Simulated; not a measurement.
# P2Ir2BaScRh3B, revPBE: a self-consistent calculation at fixed positions

Program: an electronic-structure code (development build), plane waves with its own PAW datasets. The cell is a stack of two films. It was generated, and needn't be a real material.

## Input

Lengths are in Å, energies in eV and positions fractional. Keys for the starting density, mixing and convergence are left out.

```yaml
crystal:
  lattice:
    - [4.022837, 0.017538, -0.005266]
    - [-0.017538, -4.080649, 0.005511]
    - [-0.014333, -0.014999, 11.163018]
  atoms:
    - { symbol: P, position: [0.026672, 0.976866, 0.378975] }
    - { symbol: P, position: [0.023034, 0.946011, 0.070487] }
    - { symbol: Ir, position: [0.071729, 0.441008, 0.511723] }
    - { symbol: Ir, position: [0.516157, 0.985297, 0.51308] }
    - { symbol: Ba, position: [0.456633, 0.459322, 0.205714] }
    - { symbol: Sc, position: [0.479158, 0.030858, 0.865841] }
    - { symbol: Rh, position: [0.006667, 0.049919, 0.676745] }
    - { symbol: Rh, position: [0.521644, 0.457566, 0.68787] }
    - { symbol: Rh, position: [0.014979, 0.564738, 0.868164] }
    - { symbol: B, position: [0.981632, 0.550104, 0.687436] }
kpoints:
  mp_grid: { grid: [5, 5, 2], shift: [0.5, 0.5, 0.5] }
magnetization:
  spin_polarized: false
scf:
  occupations: { method: gaussian, width: 0.0277 }
  lower_state_search: "off"
hamiltonian:
  pseudopotentials: { kind: paw }
  xc: revpbe
basis:
  ecutwfc: 420
```

## Result

- Free energy: -52885.6330 eV per cell, -5288.5633 eV per atom (its zero depends on the PAW datasets)
- Energy extrapolated to zero smearing: -52885.6320 eV per cell
- Valence electrons: 119
- k-points at the start of the run: 25
- Spin: not polarised

Electrons near each atom are the smooth valence density's integral over a sphere (radii in Å: P 1.39, Ir 1.40, Ba 1.40, Sc 1.40, Rh 1.40, B 1.15). The spheres may overlap, only waves up to 11 Å⁻¹ are summed, and the values aren't ionic charges.

| Atom | Electrons |
|---|---|
| P 1 | 4.66 |
| P 2 | 4.31 |
| Ir 3 | 16.23 |
| Ir 4 | 15.97 |
| Ba 5 | 7.40 |
| Sc 6 | 9.54 |
| Rh 7 | 16.80 |
| Rh 8 | 16.74 |
| Rh 9 | 16.30 |
| B 10 | 3.86 |

Long-wave Fourier components of the smooth valence density, as its integral over the cell times exp(-iG·r), in electrons:

| h k l | d, Å | Re | Im |
|---|---|---|---|
| 0 0 1 | 11.163 | -25.7 | 40.9 |
| 0 0 2 | 5.582 | 1.74 | -7.50 |
| 0 1 0 | 4.080 | -5.06 | -6.52 |
| 1 0 0 | 4.023 | 6.61 | -7.28 |
| 0 1 1 | 3.836 | -1.49 | 5.33 |
| 0 1 -1 | 3.829 | -7.72 | 12.1 |
| 1 0 -1 | 3.788 | 3.66 | -4.91 |
| 1 0 1 | 3.781 | 1.32 | 8.13 |
| 0 0 3 | 3.721 | -14.9 | 7.88 |
| 0 1 2 | 3.298 | -0.83 | 0.60 |
| 0 1 -2 | 3.290 | 16.3 | 3.73 |
| 1 0 -2 | 3.267 | 1.61 | -8.83 |
| 1 0 2 | 3.260 | 5.28 | 1.60 |
| 1 -1 0 | 2.877 | -6.98 | 0.61 |

This state isn't known to be the ground state.
